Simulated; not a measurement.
# Au2P2S8, PBE: a self-consistent calculation at fixed positions

Program: an electronic-structure code (development build), plane waves with its own PAW datasets. The cell is a known structure type with other elements put in, at an estimated volume. It was generated, and needn't be a real material.

## Input

Lengths are in Å, energies in eV and positions fractional. Keys for the starting density, mixing and convergence are left out.

```yaml
crystal:
  lattice:
    - [-4.0077, 4.0077, 3.509129]
    - [4.0077, -4.0077, 3.509129]
    - [4.0077, 4.0077, -3.509129]
  atoms:
    - { symbol: Au, position: [0.875, 0.125, 0.75] }
    - { symbol: Au, position: [0.125, 0.875, 0.25] }
    - { symbol: P, position: [0.625, 0.375, 0.25] }
    - { symbol: P, position: [0.375, 0.625, 0.75] }
    - { symbol: S, position: [0.285, 0.213, 0.072] }
    - { symbol: S, position: [0.213, 0.641, 0.928] }
    - { symbol: S, position: [0.641, 0.213, 0.428] }
    - { symbol: S, position: [0.213, 0.285, 0.572] }
    - { symbol: S, position: [0.715, 0.787, 0.928] }
    - { symbol: S, position: [0.787, 0.715, 0.428] }
    - { symbol: S, position: [0.359, 0.787, 0.572] }
    - { symbol: S, position: [0.787, 0.359, 0.072] }
kpoints:
  mp_grid: { grid: [4, 4, 3], shift: [0.0, 0.0, 0.0] }
magnetization:
  spin_polarized: false
scf:
  occupations: { method: fermi_dirac, width: 0.0411 }
  lower_state_search: "off"
hamiltonian:
  pseudopotentials: { kind: paw }
  xc: pbe
basis:
  ecutwfc: 420
```

## Result

- Free energy: -35016.7290 eV per cell, -2918.0608 eV per atom (its zero depends on the PAW datasets)
- Energy extrapolated to zero smearing: -35016.7042 eV per cell
- Valence electrons: 96
- k-points at the start of the run: 17
- Spin: not polarised

Electrons near each atom are the smooth valence density's integral over a sphere (radii in Å: Au 1.40, P 1.39, S 1.32). The spheres may overlap, only waves up to 11 Å⁻¹ are summed, and the values aren't ionic charges.

| Atom | Electrons |
|---|---|
| Au 1 | 17.69 |
| Au 2 | 17.69 |
| P 3 | 7.35 |
| P 4 | 7.35 |
| S 5 | 5.69 |
| S 6 | 5.69 |
| S 7 | 5.69 |
| S 8 | 5.69 |
| S 9 | 5.69 |
| S 10 | 5.69 |
| S 11 | 5.69 |
| S 12 | 5.69 |

Long-wave Fourier components of the smooth valence density, as its integral over the cell times exp(-iG·r), in electrons:

| h k l | d, Å | Re | Im |
|---|---|---|---|
| 0 1 0 | 5.280 | 14.0 | 0.00 |
| 0 1 -1 | 5.280 | -14.0 | 0.00 |
| 1 0 0 | 5.280 | 14.0 | 0.00 |
| 1 0 -1 | 5.280 | 14.0 | 0.00 |
| 1 -1 -1 | 4.008 | 39.5 | 0.00 |
| 1 -1 1 | 4.008 | -39.5 | 0.00 |
| 1 0 -2 | 3.192 | -8.03 | 0.00 |
| 1 -2 0 | 3.192 | -8.02 | 0.00 |
| 1 -2 1 | 3.192 | -8.03 | 0.00 |
| 2 -1 0 | 3.192 | -8.02 | 0.00 |
| 2 -1 -1 | 3.192 | 8.03 | 0.00 |
| 0 1 1 | 3.192 | 8.02 | 0.00 |
| 0 1 -2 | 3.192 | -8.03 | 0.00 |
| 1 0 1 | 3.192 | -8.02 | 0.00 |

This state isn't known to be the ground state.
